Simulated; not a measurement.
# CsSbF6, a composed functional: a self-consistent calculation at fixed positions

Program: an electronic-structure code (development build), plane waves with its own PAW datasets. The cell matches entry 1529843 of the Crystallography Open Database, at 1.040 times its volume per atom.

## Input

Lengths are in Å, energies in eV and positions fractional. Keys for the starting density, mixing and convergence are left out.

```yaml
crystal:
  lattice:
    - [4.00339262, 2.31136157, 2.78947929]
    - [-4.00339262, 2.31136157, 2.78947929]
    - [0.0, -4.62272314, 2.78947929]
  atoms:
    - { symbol: Cs, position: [0.5, 0.5, 0.5] }
    - { symbol: Sb, position: [0.0, 0.0, 0.0] }
    - { symbol: F, position: [0.1993, 0.2839, 0.9179] }
    - { symbol: F, position: [0.9179, 0.1993, 0.2839] }
    - { symbol: F, position: [0.2839, 0.9179, 0.1993] }
    - { symbol: F, position: [0.8007, 0.7161, 0.0821] }
    - { symbol: F, position: [0.0821, 0.8007, 0.7161] }
    - { symbol: F, position: [0.7161, 0.0821, 0.8007] }
kpoints:
  mp_grid: { grid: [4, 4, 4], shift: [0.0, 0.0, 0.0] }
magnetization:
  spin_polarized: false
scf:
  occupations: { method: fermi_dirac }
  lower_state_search: "off"
hamiltonian:
  pseudopotentials: { kind: paw }
  xc: { exchange: b88, correlation: lda }
basis:
  ecutwfc: 420
```

## Result

- Free energy: -17239.2753 eV per cell, -2154.9094 eV per atom (its zero depends on the PAW datasets)
- Energy extrapolated to zero smearing: -17239.2753 eV per cell
- Valence electrons: 66
- k-points at the start of the run: 14
- Spin: not polarised

Electrons near each atom are the smooth valence density's integral over a sphere (radii in Å: Cs 1.40, Sb 1.40, F 0.96). The spheres may overlap, only waves up to 11 Å⁻¹ are summed, and the values aren't ionic charges.

| Atom | Electrons |
|---|---|
| Cs 1 | 6.71 |
| Sb 2 | 14.27 |
| F 3 | 6.76 |
| F 4 | 6.76 |
| F 5 | 6.76 |
| F 6 | 6.76 |
| F 7 | 6.76 |
| F 8 | 6.76 |

Long-wave Fourier components of the smooth valence density, as the integral over the cell of the density times exp(-iG·r), in electrons:

| h k l | d, Å | Re | Im |
|---|---|---|---|
| 0 0 1 | 5.339 | 18.5 | 0.00 |
| 0 1 0 | 5.339 | 18.5 | 0.00 |
| 1 0 0 | 5.339 | 18.5 | 0.00 |
| 0 1 -1 | 4.003 | 15.0 | 0.00 |
| 1 0 -1 | 4.003 | 15.0 | 0.00 |
| 1 -1 0 | 4.003 | 15.0 | 0.00 |
| 0 1 1 | 3.583 | 14.3 | 0.00 |
| 1 0 1 | 3.583 | 14.3 | 0.00 |
| 1 1 0 | 3.583 | 14.3 | 0.00 |
| 1 -1 1 | 3.203 | 12.2 | 0.00 |
| 1 -1 -1 | 3.203 | 12.2 | 0.00 |
| 1 1 -1 | 3.203 | 12.2 | 0.00 |
| 1 1 1 | 2.789 | -20.1 | 0.00 |
| 0 0 2 | 2.670 | -2.13 | 0.00 |

This state isn't known to be the ground state.
